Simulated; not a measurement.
# Ge4Se8Ga, PBE: a self-consistent calculation at fixed positions

Program: an electronic-structure code (development build), plane waves with its own PAW datasets. The cell is a slab in vacuum. It was generated, and needn't be a real material.

## Input

Lengths are in Å, energies in eV and positions fractional. Keys for the starting density, mixing and convergence are left out.

```yaml
crystal:
  lattice:
    - [7.621294, 0.0, 0.0]
    - [-3.818034, 12.617853, 0.0]
    - [0.0, 0.0, 11.44816]
  atoms:
    - { symbol: Ge, position: [0.565182, 0.180452, 0.149916] }
    - { symbol: Ge, position: [0.644722, 0.988652, 0.240729] }
    - { symbol: Ge, position: [0.474975, 0.66423, 0.07175] }
    - { symbol: Ge, position: [0.945919, 0.171767, 0.146694] }
    - { symbol: Se, position: [0.706858, 0.553716, 0.050384] }
    - { symbol: Se, position: [0.821329, 0.342081, 0.170307] }
    - { symbol: Se, position: [0.671512, 0.043456, 0.045701] }
    - { symbol: Se, position: [0.149332, 0.556064, 0.059932] }
    - { symbol: Se, position: [0.315291, 0.828021, 0.201883] }
    - { symbol: Se, position: [0.185138, 0.075073, 0.051811] }
    - { symbol: Se, position: [0.32124, 0.316868, 0.16631] }
    - { symbol: Se, position: [0.777114, 0.809143, 0.182819] }
    - { symbol: Ga, position: [0.072887, 0.869801, 0.087056] }
kpoints:
  mp_grid: { grid: [3, 2, 1], shift: [0.0, 0.5, 0.0] }
magnetization:
  spin_polarized: false
scf:
  occupations: { method: fermi_dirac }
  lower_state_search: "off"
hamiltonian:
  pseudopotentials: { kind: paw }
  xc: pbe
basis:
  ecutwfc: 420
```

## Result

- Free energy: -64711.0248 eV per cell, -4977.7711 eV per atom (its zero depends on the PAW datasets)
- Energy extrapolated to zero smearing: -64710.8489 eV per cell
- Valence electrons: 197
- k-points at the start of the run: 3
- Spin: not polarised

Electrons near each atom are the smooth valence density's integral over a sphere (radii in Å: Ge 1.40, Se 1.40, Ga 1.40). The spheres may overlap, only waves up to 11 Å⁻¹ are summed, and the values aren't ionic charges.

| Atom | Electrons |
|---|---|
| Ge 1 | 12.66 |
| Ge 2 | 12.64 |
| Ge 3 | 12.50 |
| Ge 4 | 12.58 |
| Se 5 | 14.64 |
| Se 6 | 14.77 |
| Se 7 | 15.10 |
| Se 8 | 14.69 |
| Se 9 | 14.83 |
| Se 10 | 14.78 |
| Se 11 | 14.59 |
| Se 12 | 14.82 |
| Ga 13 | 11.83 |

Long-wave Fourier components of the smooth valence density, as its integral over the cell times exp(-iG·r), in electrons:

| h k l | d, Å | Re | Im |
|---|---|---|---|
| 0 1 0 | 12.618 | 24.9 | -2.26 |
| 0 0 1 | 11.448 | 125 | -123 |
| 0 1 1 | 8.479 | 0.45 | -22.2 |
| 0 1 -1 | 8.479 | 11.7 | 21.6 |
| 1 -1 0 | 7.297 | -9.33 | 11.9 |
| 1 0 0 | 7.295 | -9.24 | 14.9 |
| 0 2 0 | 6.309 | -0.12 | -9.42 |
| 1 -1 1 | 6.153 | 13.3 | 12.5 |
| 1 -1 -1 | 6.153 | -9.60 | -9.92 |
| 1 0 1 | 6.152 | 13.4 | 12.2 |
| 1 0 -1 | 6.152 | -13.5 | -5.40 |
| 0 0 2 | 5.724 | 2.61 | -122 |
| 1 -2 0 | 5.650 | -2.98 | -1.77 |
| 1 1 0 | 5.646 | 4.92 | 1.82 |

This state isn't known to be the ground state.
